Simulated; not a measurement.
# Sr2Cu3S2O2, PBE: a self-consistent calculation at fixed positions

Program: an electronic-structure code (development build), plane waves with its own PAW datasets. The cell matches entry 1521705 of the Crystallography Open Database, at 0.986 times its volume per atom.

## Input

Lengths are in Å, energies in eV and positions fractional. Keys for the starting density, mixing and convergence are left out.

```yaml
crystal:
  lattice:
    - [0.0, 3.903458, 0.0]
    - [3.903458, 0.0, 0.0]
    - [1.951729, 1.951729, -9.070313]
  atoms:
    - { symbol: Sr, position: [0.5921, 0.5921, 0.8158] }
    - { symbol: Sr, position: [0.4079, 0.4079, 0.1842] }
    - { symbol: Cu, position: [0.0, 0.0, 0.0] }
    - { symbol: S, position: [0.171, 0.171, 0.658] }
    - { symbol: S, position: [0.829, 0.829, 0.342] }
    - { symbol: Cu, position: [0.25, 0.75, 0.5] }
    - { symbol: Cu, position: [0.75, 0.25, 0.5] }
    - { symbol: O, position: [0.0, 0.5, 0.0] }
    - { symbol: O, position: [0.5, 0.0, 0.0] }
kpoints:
  mp_grid: { grid: [5, 5, 2], shift: [0.5, 0.5, 0.5] }
magnetization:
  spin_polarized: false
scf:
  occupations: { method: fermi_dirac }
  lower_state_search: "off"
hamiltonian:
  pseudopotentials: { kind: paw }
  xc: pbe
basis:
  ecutwfc: 420
```

## Result

- Free energy: -29909.9068 eV per cell, -3323.3230 eV per atom (its zero depends on the PAW datasets)
- Energy extrapolated to zero smearing: -29909.8708 eV per cell
- Valence electrons: 101
- k-points at the start of the run: 15
- Spin: not polarised

Electrons near each atom are the smooth valence density's integral over a sphere (radii in Å: Sr 1.40, Cu 1.40, S 1.32, O 0.95). The spheres may overlap, only waves up to 11 Å⁻¹ are summed, and the values aren't ionic charges.

| Atom | Electrons |
|---|---|
| Sr 1 | 8.11 |
| Sr 2 | 8.11 |
| Cu 3 | 19.16 |
| S 4 | 5.46 |
| S 5 | 5.46 |
| Cu 6 | 18.64 |
| Cu 7 | 18.64 |
| O 8 | 5.69 |
| O 9 | 5.69 |

Long-wave Fourier components of the smooth valence density, as its integral over the cell times exp(-iG·r), in electrons:

| h k l | d, Å | Re | Im |
|---|---|---|---|
| 0 0 1 | 9.070 | -5.45 | 0.00 |
| 0 0 2 | 4.535 | 48.2 | 0.00 |
| 0 1 0 | 3.816 | 9.37 | 0.00 |
| 0 1 1 | 3.816 | 9.37 | 0.00 |
| 1 0 0 | 3.816 | 9.37 | 0.00 |
| 1 0 1 | 3.816 | 9.37 | 0.00 |
| 0 1 2 | 3.280 | 10.6 | 0.00 |
| 0 1 -1 | 3.280 | 10.6 | 0.00 |
| 1 0 2 | 3.280 | 10.6 | 0.00 |
| 1 0 -1 | 3.280 | 10.6 | 0.00 |
| 0 0 3 | 3.023 | -9.22 | 0.00 |
| 1 1 1 | 2.760 | -9.73 | 0.00 |
| 1 -1 0 | 2.760 | -9.73 | 0.00 |
| 0 1 3 | 2.658 | 23.8 | 0.00 |

This state isn't known to be the ground state.
